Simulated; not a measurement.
# Y2Ni6O12, PBE +U: a self-consistent calculation at fixed positions

Program: an electronic-structure code (development build), plane waves with its own PAW datasets. The cell is a known structure type with other elements put in, at an estimated volume. It was generated, and needn't be a real material.

## Input

Lengths are in Å, energies in eV and positions fractional. Keys for the starting density, mixing and convergence are left out.

```yaml
crystal:
  lattice:
    - [2.47403048, 4.28514952, 0.0]
    - [7.42209143, -4.28514952, 0.0]
    - [-2.47403048, 1.42838285, 4.44578914]
  atoms:
    - { symbol: "Y", position: [0.0, 0.148, 0.444] }
    - { symbol: "Y", position: [0.5, 0.648, 0.444] }
    - { symbol: Ni, position: [0.0, 0.648, 0.944] }
    - { symbol: Ni, position: [0.5, 0.148, 0.944] }
    - { symbol: Ni, position: [0.0, 0.352, 0.056] }
    - { symbol: Ni, position: [0.5, 0.852, 0.056] }
    - { symbol: O, position: [0.347, 0.097, 0.25] }
    - { symbol: O, position: [0.847, 0.597, 0.25] }
    - { symbol: O, position: [0.347, 0.403, 0.25] }
    - { symbol: O, position: [0.847, 0.903, 0.25] }
    - { symbol: O, position: [0.306, 0.75, 0.25] }
    - { symbol: O, position: [0.806, 0.25, 0.25] }
    - { symbol: Ni, position: [0.0, 0.852, 0.556] }
    - { symbol: Ni, position: [0.5, 0.352, 0.556] }
    - { symbol: O, position: [0.153, 0.403, 0.75] }
    - { symbol: O, position: [0.653, 0.903, 0.75] }
    - { symbol: O, position: [0.153, 0.097, 0.75] }
    - { symbol: O, position: [0.653, 0.597, 0.75] }
    - { symbol: O, position: [0.194, 0.75, 0.75] }
    - { symbol: O, position: [0.694, 0.25, 0.75] }
kpoints:
  mp_grid: { grid: [4, 3, 4], shift: [0.0, 0.0, 0.0] }
magnetization:
  spin_polarized: true
scf:
  occupations: { method: cold, width: 0.1846 }
hamiltonian:
  pseudopotentials: { kind: paw }
  xc: pbe
  hubbard:
    projectors: all-electron-ortho-atomic
    sites: [{ species: Ni, l: d, u_eff: 5.65 }]
basis:
  ecutwfc: 420
```

## Result

- Free energy: -49521.5002 eV per cell, -2476.0750 eV per atom (its zero depends on the PAW datasets)
- Energy extrapolated to zero smearing: -49521.4915 eV per cell
- Valence electrons: 202
- k-points at the start of the run: 26
- Spin: collinear

Electrons near each atom are the smooth valence density's integral over a sphere (radii in Å: Y 1.40, Ni 1.38, O 0.95). The spheres may overlap, only waves up to 11 Å⁻¹ are summed, and the values aren't ionic charges. The spin moments are the program's own, from other spheres that don't overlap.

| Atom | Electrons | Spin moment, μB |
|---|---|---|
| Y 1 | 10.51 | -0.03 |
| Y 2 | 10.51 | -0.03 |
| Ni 3 | 18.18 | 1.28 |
| Ni 4 | 18.18 | 1.28 |
| Ni 5 | 18.23 | 1.35 |
| Ni 6 | 18.23 | 1.35 |
| O 7 | 5.78 | -0.16 |
| O 8 | 5.78 | -0.16 |
| O 9 | 5.78 | -0.16 |
| O 10 | 5.78 | -0.16 |
| O 11 | 5.78 | -0.16 |
| O 12 | 5.78 | -0.16 |
| Ni 13 | 18.28 | 1.30 |
| Ni 14 | 18.28 | 1.30 |
| O 15 | 5.74 | -0.18 |
| O 16 | 5.74 | -0.18 |
| O 17 | 5.74 | -0.18 |
| O 18 | 5.74 | -0.18 |
| O 19 | 5.74 | -0.18 |
| O 20 | 5.74 | -0.18 |

Long-wave Fourier components of the smooth valence density, as its integral over the cell times exp(-iG·r), in electrons:

| h k l | d, Å | Re | Im |
|---|---|---|---|
| 0 0 1 | 4.446 | 14.7 | 5.43 |
| 1 -1 0 | 4.080 | -9.46 | -12.7 |
| 1 1 0 | 4.080 | -9.46 | 12.7 |
| 0 2 -1 | 4.080 | -9.46 | -12.7 |
| 1 -1 1 | 3.605 | -34.5 | 15.3 |
| 1 1 -1 | 3.605 | -34.5 | -15.3 |
| 0 2 0 | 3.605 | -34.5 | 15.3 |
| 1 -1 -1 | 2.631 | -65.7 | 8.65 |
| 0 2 -2 | 2.631 | -65.7 | 8.65 |
| 1 1 1 | 2.631 | -65.7 | -8.65 |
| 2 0 0 | 2.474 | 58.8 | 0.05 |
| 1 -3 1 | 2.474 | 58.8 | -0.05 |
| 1 3 -1 | 2.474 | 58.8 | -0.05 |
| 1 -1 2 | 2.265 | 0.97 | -15.5 |

This state isn't known to be the ground state.
